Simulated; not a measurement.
# WF6K2Nb, r2SCAN +U: a self-consistent calculation at fixed positions

Program: an electronic-structure code (development build), plane waves with its own PAW datasets. The cell is a known structure type with other elements put in, then strained and with its atoms displaced. It was generated, and needn't be a real material.

## Input

Lengths are in Å, energies in eV and positions fractional. Keys for the starting density, mixing and convergence are left out.

```yaml
crystal:
  lattice:
    - [0.042663, 4.100371, 4.156489]
    - [4.185476, 0.023394, 4.175757]
    - [4.168255, 4.102419, 0.040615]
  atoms:
    - { symbol: W, position: [0.987436, 0.984318, 0.012302], spin: 1.0 }
    - { symbol: F, position: [0.762267, 0.242674, 0.223473] }
    - { symbol: F, position: [0.229343, 0.754114, 0.241419] }
    - { symbol: F, position: [0.229069, 0.771557, 0.768417] }
    - { symbol: F, position: [0.769825, 0.229869, 0.779062] }
    - { symbol: F, position: [0.232387, 0.212484, 0.780295] }
    - { symbol: F, position: [0.777669, 0.768657, 0.234336] }
    - { symbol: K, position: [0.234035, 0.24604, 0.258291] }
    - { symbol: K, position: [0.741842, 0.774799, 0.742628] }
    - { symbol: Nb, position: [0.514559, 0.496976, 0.479194], spin: 1.0 }
kpoints:
  mp_grid: { grid: [4, 4, 4], shift: [0.5, 0.0, 0.5] }
magnetization:
  spin_polarized: true
scf:
  occupations: { method: fermi_dirac }
hamiltonian:
  pseudopotentials: { kind: paw }
  xc: r2scan
  hubbard:
    projectors: all-electron-ortho-atomic
    sites:
      - { species: Nb, l: d, u_eff: 3.06 }
      - { species: W, l: d, u_eff: 3.9 }
    double_counting: amf
total_charge: -1
basis:
  ecutwfc: 500
```

## Result

- Free energy: -22896.3665 eV per cell, -2289.6367 eV per atom (its zero depends on the PAW datasets)
- Energy extrapolated to zero smearing: -22896.3351 eV per cell
- Valence electrons: 88
- k-points at the start of the run: 32
- Spin: collinear
- Total spin moment of the cell: about 0.9 μB

Electrons near each atom are the smooth valence density's integral over a sphere (radii in Å: W 1.40, F 0.96, K 1.40, Nb 1.40). The spheres may overlap, only waves up to 11 Å⁻¹ are summed, and the values aren't ionic charges. The spin moments are the program's own, from other spheres that don't overlap.

| Atom | Electrons | Spin moment, μB |
|---|---|---|
| W 1 | 14.17 | 0.29 |
| F 2 | 6.87 | 0.02 |
| F 3 | 6.88 | 0.02 |
| F 4 | 6.86 | 0.03 |
| F 5 | 6.90 | 0.03 |
| F 6 | 6.84 | 0.03 |
| F 7 | 6.97 | 0.06 |
| K 8 | 7.91 | 0.00 |
| K 9 | 7.91 | 0.00 |
| Nb 10 | 11.63 | 0.01 |

Long-wave Fourier components of the smooth valence density, as its integral over the cell times exp(-iG·r), in electrons:

| h k l | d, Å | Re | Im |
|---|---|---|---|
| 1 1 1 | 4.810 | 5.62 | 0.37 |
| 0 1 0 | 4.773 | 6.18 | 0.87 |
| 0 0 1 | 4.748 | 5.11 | -2.21 |
| 1 0 0 | 4.745 | 5.71 | 1.70 |
| 0 1 1 | 4.155 | 18.8 | 2.66 |
| 1 1 0 | 4.146 | 19.0 | 1.01 |
| 1 0 1 | 4.090 | 18.8 | -0.13 |
| 1 2 1 | 2.956 | 13.8 | 1.79 |
| 1 1 2 | 2.924 | 13.8 | 1.25 |
| 2 1 1 | 2.919 | 13.8 | 2.84 |
| 1 0 -1 | 2.914 | 13.3 | 0.94 |
| 1 -1 0 | 2.906 | 12.9 | -0.75 |
| 0 1 -1 | 2.904 | 13.4 | -3.14 |
| 1 2 2 | 2.517 | 1.83 | -0.56 |

This state isn't known to be the ground state.
